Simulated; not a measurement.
# Sm2Ru5Ga9, PBE: a self-consistent calculation at fixed positions

Program: an electronic-structure code (development build), plane waves with its own PAW datasets. The cell is disordered. It was generated, and needn't be a real material.

## Input

Lengths are in Å, energies in eV and positions fractional. Keys for the starting density, mixing and convergence are left out.

```yaml
crystal:
  lattice:
    - [6.121514, -1.337275, 0.016726]
    - [-0.880837, 7.045353, 0.789944]
    - [-1.165659, 0.308256, 6.598611]
  atoms:
    - { symbol: Sm, position: [0.159253, 0.896512, 0.541613] }
    - { symbol: Sm, position: [0.384382, 0.924776, 0.134806] }
    - { symbol: Ru, position: [0.708634, 0.582704, 0.496206] }
    - { symbol: Ru, position: [0.627513, 0.56425, 0.956209] }
    - { symbol: Ru, position: [0.281146, 0.249559, 0.863382] }
    - { symbol: Ru, position: [0.31574, 0.496734, 0.196518] }
    - { symbol: Ru, position: [0.606113, 0.202176, 0.646554] }
    - { symbol: Ga, position: [0.956052, 0.866737, 0.888583] }
    - { symbol: Ga, position: [0.791058, 0.834563, 0.187442] }
    - { symbol: Ga, position: [0.792966, 0.174104, 0.341932] }
    - { symbol: Ga, position: [0.825439, 0.304788, 0.993075] }
    - { symbol: Ga, position: [0.962765, 0.577509, 0.241363] }
    - { symbol: Ga, position: [0.607152, 0.879495, 0.549508] }
    - { symbol: Ga, position: [0.08557, 0.139623, 0.176022] }
    - { symbol: Ga, position: [0.168735, 0.296097, 0.499701] }
    - { symbol: Ga, position: [0.222406, 0.580783, 0.823485] }
kpoints:
  mp_grid: { grid: [3, 3, 3], shift: [0.0, 0.5, 0.0] }
magnetization:
  spin_polarized: false
scf:
  occupations: { method: fermi_dirac }
  lower_state_search: "off"
hamiltonian:
  pseudopotentials: { kind: paw }
  xc: pbe
basis:
  ecutwfc: 420
```

## Result

- Free energy: -79916.7138 eV per cell, -4994.7946 eV per atom (its zero depends on the PAW datasets)
- Energy extrapolated to zero smearing: -79915.9192 eV per cell
- Valence electrons: 229
- k-points at the start of the run: 14
- Spin: not polarised

Electrons near each atom are the smooth valence density's integral over a sphere (radii in Å: Sm 1.40, Ru 1.40, Ga 1.40). The spheres may overlap, only waves up to 11 Å⁻¹ are summed, and the values aren't ionic charges.

| Atom | Electrons |
|---|---|
| Sm 1 | 13.96 |
| Sm 2 | 13.92 |
| Ru 3 | 15.05 |
| Ru 4 | 15.27 |
| Ru 5 | 15.22 |
| Ru 6 | 15.30 |
| Ru 7 | 15.04 |
| Ga 8 | 12.28 |
| Ga 9 | 12.65 |
| Ga 10 | 12.53 |
| Ga 11 | 12.35 |
| Ga 12 | 12.43 |
| Ga 13 | 12.32 |
| Ga 14 | 12.78 |
| Ga 15 | 12.45 |
| Ga 16 | 12.23 |

Long-wave Fourier components of the smooth valence density, as its integral over the cell times exp(-iG·r), in electrons:

| h k l | d, Å | Re | Im |
|---|---|---|---|
| 0 1 0 | 6.689 | -5.06 | -4.63 |
| 0 0 1 | 6.549 | 7.74 | -15.4 |
| 1 0 0 | 5.865 | 7.18 | 3.98 |
| 1 -1 0 | 5.295 | 18.7 | 1.83 |
| 0 1 1 | 5.005 | -7.19 | 0.29 |
| 1 0 -1 | 4.677 | -1.65 | 7.21 |
| 1 -1 -1 | 4.634 | -6.80 | -0.85 |
| 0 1 -1 | 4.410 | -19.7 | 1.83 |
| 1 0 1 | 4.115 | 14.2 | -25.6 |
| 1 1 0 | 3.858 | -6.38 | -1.77 |
| 1 -1 1 | 3.743 | 26.9 | 2.10 |
| 1 -2 0 | 3.391 | -21.9 | -13.8 |
| 0 2 0 | 3.344 | -5.44 | -0.10 |
| 1 1 -1 | 3.341 | 24.6 | -6.12 |

This state isn't known to be the ground state.
